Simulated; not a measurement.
# FeSnPt2Si4, RPBE: a self-consistent calculation at fixed positions

Program: an electronic-structure code (development build), plane waves with its own PAW datasets. The cell is a slab in vacuum. It was generated, and needn't be a real material.

## Input

Lengths are in Å, energies in eV and positions fractional. Keys for the starting density, mixing and convergence are left out.

```yaml
crystal:
  lattice:
    - [6.179888, 0.0, 0.0]
    - [2.052073, 4.667551, 0.0]
    - [0.0, 0.0, 20.99731127]
  atoms:
    - { symbol: Fe, position: [0.836401, 0.086194, 0.48877709] }
    - { symbol: Sn, position: [0.617177, 0.69542, 0.59518627] }
    - { symbol: Pt, position: [0.228597, 0.401185, 0.5434842] }
    - { symbol: Pt, position: [0.411952, 0.809495, 0.43427881] }
    - { symbol: Si, position: [0.528942, 0.488799, 0.51356732] }
    - { symbol: Si, position: [0.934933, 0.819268, 0.56807647] }
    - { symbol: Si, position: [0.711353, 0.905566, 0.40481374] }
    - { symbol: Si, position: [0.135421, 0.175778, 0.46247698] }
kpoints:
  mp_grid: { grid: [3, 4, 1], shift: [0.0, 0.5, 0.0] }
magnetization:
  spin_polarized: false
scf:
  occupations: { method: fermi_dirac, width: 0.1063 }
  lower_state_search: "off"
hamiltonian:
  pseudopotentials: { kind: paw }
  xc: rpbe
efield:
  axis: 3
  dipole_correction: true
basis:
  ecutwfc: 420
```

## Result

- Free energy: -38140.7590 eV per cell, -4767.5949 eV per atom (its zero depends on the PAW datasets)
- Energy extrapolated to zero smearing: -38140.6701 eV per cell
- Valence electrons: 82
- k-points at the start of the run: 6
- Spin: not polarised

Electrons near each atom are the smooth valence density's integral over a sphere (radii in Å: Fe 1.40, Sn 1.40, Pt 1.40, Si 1.40). The spheres may overlap, only waves up to 11 Å⁻¹ are summed, and the values aren't ionic charges.

| Atom | Electrons |
|---|---|
| Fe 1 | 16.25 |
| Sn 2 | 12.48 |
| Pt 3 | 17.32 |
| Pt 4 | 17.46 |
| Si 5 | 4.43 |
| Si 6 | 3.85 |
| Si 7 | 3.37 |
| Si 8 | 4.29 |

Long-wave Fourier components of the smooth valence density, as its integral over the cell times exp(-iG·r), in electrons:

| h k l | d, Å | Re | Im |
|---|---|---|---|
| 0 0 1 | 20.997 | -75.1 | 3.15 |
| 0 0 2 | 10.499 | 57.0 | -4.78 |
| 0 0 3 | 6.999 | -34.0 | 4.19 |
| 1 0 0 | 5.657 | -11.3 | -1.08 |
| 1 0 1 | 5.463 | 6.71 | 2.84 |
| 1 0 -1 | 5.463 | 10.9 | 0.49 |
| 0 0 4 | 5.249 | 13.0 | -1.76 |
| 1 0 2 | 4.980 | 0.42 | -5.51 |
| 1 0 -2 | 4.980 | -5.13 | -0.10 |
| 0 1 0 | 4.668 | 3.39 | 9.32 |
| 1 1 0 | 4.629 | 0.57 | -5.76 |
| 0 1 1 | 4.556 | -2.74 | -15.4 |
| 0 1 -1 | 4.556 | -4.29 | 2.86 |
| 1 1 1 | 4.521 | -4.81 | -1.91 |

This state isn't known to be the ground state.
